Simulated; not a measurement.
# IrS6Rb2, a composed functional: a self-consistent calculation at fixed positions

Program: an electronic-structure code (development build), plane waves with its own PAW datasets. The cell is a known structure type with other elements put in, at an estimated volume. It was generated, and needn't be a real material.

## Input

Lengths are in Å, energies in eV and positions fractional. Keys for the starting density, mixing and convergence are left out.

```yaml
crystal:
  lattice:
    - [0.0, 4.749711, 4.749711]
    - [4.749711, 0.0, 4.749711]
    - [4.749711, 4.749711, 0.0]
  atoms:
    - { symbol: Ir, position: [0.0, 0.0, 0.0] }
    - { symbol: S, position: [0.7603, 0.2397, 0.2397] }
    - { symbol: S, position: [0.2397, 0.7603, 0.2397] }
    - { symbol: S, position: [0.2397, 0.7603, 0.7603] }
    - { symbol: S, position: [0.7603, 0.2397, 0.7603] }
    - { symbol: S, position: [0.2397, 0.2397, 0.7603] }
    - { symbol: S, position: [0.7603, 0.7603, 0.2397] }
    - { symbol: Rb, position: [0.25, 0.25, 0.25] }
    - { symbol: Rb, position: [0.75, 0.75, 0.75] }
kpoints:
  mp_grid: { grid: [2, 2, 2], shift: [0, 0, 0] }
magnetization:
  spin_polarized: false
scf:
  occupations: { method: fermi_dirac }
hamiltonian:
  pseudopotentials: { kind: paw }
  xc:
    exchange: pbe
    correlation: pbe
    exx: [{ coeff: 0.223, omega: 0.44 }, { coeff: 0.092 }]
basis:
  ecutwfc: 420
```

## Result

The hybrid ran on the mesh above. Its free energy and density were then corrected to a 4×4×4 mesh, by adding the change that a PBE run showed between the two meshes.

- Free energy: -23888.1083 eV per cell, -2654.2343 eV per atom (its zero depends on the PAW datasets)
- Valence electrons: 71
- k-points at the start of the run: 3
- Spin: not polarised

Electrons near each atom are the smooth valence density's integral over a sphere (radii in Å: Ir 1.40, S 1.32, Rb 1.40). The spheres may overlap, only waves up to 11 Å⁻¹ are summed, and the values aren't ionic charges.

| Atom | Electrons |
|---|---|
| Ir 1 | 16.53 |
| S 2 | 5.17 |
| S 3 | 5.17 |
| S 4 | 5.17 |
| S 5 | 5.17 |
| S 6 | 5.17 |
| S 7 | 5.17 |
| Rb 8 | 7.50 |
| Rb 9 | 7.50 |

Long-wave Fourier components of the smooth valence density, as its integral over the cell times exp(-iG·r), in electrons:

| h k l | d, Å | Re | Im |
|---|---|---|---|
| 0 0 1 | 5.484 | 15.9 | 0.00 |
| 0 1 0 | 5.484 | 15.9 | 0.00 |
| 1 0 0 | 5.484 | 15.9 | 0.00 |
| 1 1 1 | 5.484 | 15.9 | 0.00 |
| 0 1 1 | 4.750 | 9.34 | 0.00 |
| 1 0 1 | 4.750 | 9.34 | 0.00 |
| 1 1 0 | 4.750 | 9.34 | 0.00 |
| 1 2 1 | 3.359 | 14.3 | 0.00 |
| 2 1 1 | 3.359 | 14.3 | 0.00 |
| 0 1 -1 | 3.359 | 14.3 | 0.00 |
| 1 0 -1 | 3.359 | 14.3 | 0.00 |
| 1 1 2 | 3.359 | 14.3 | 0.00 |
| 1 -1 0 | 3.359 | 14.3 | 0.00 |
| 0 1 2 | 2.864 | 9.14 | 0.00 |

This state isn't known to be the ground state.
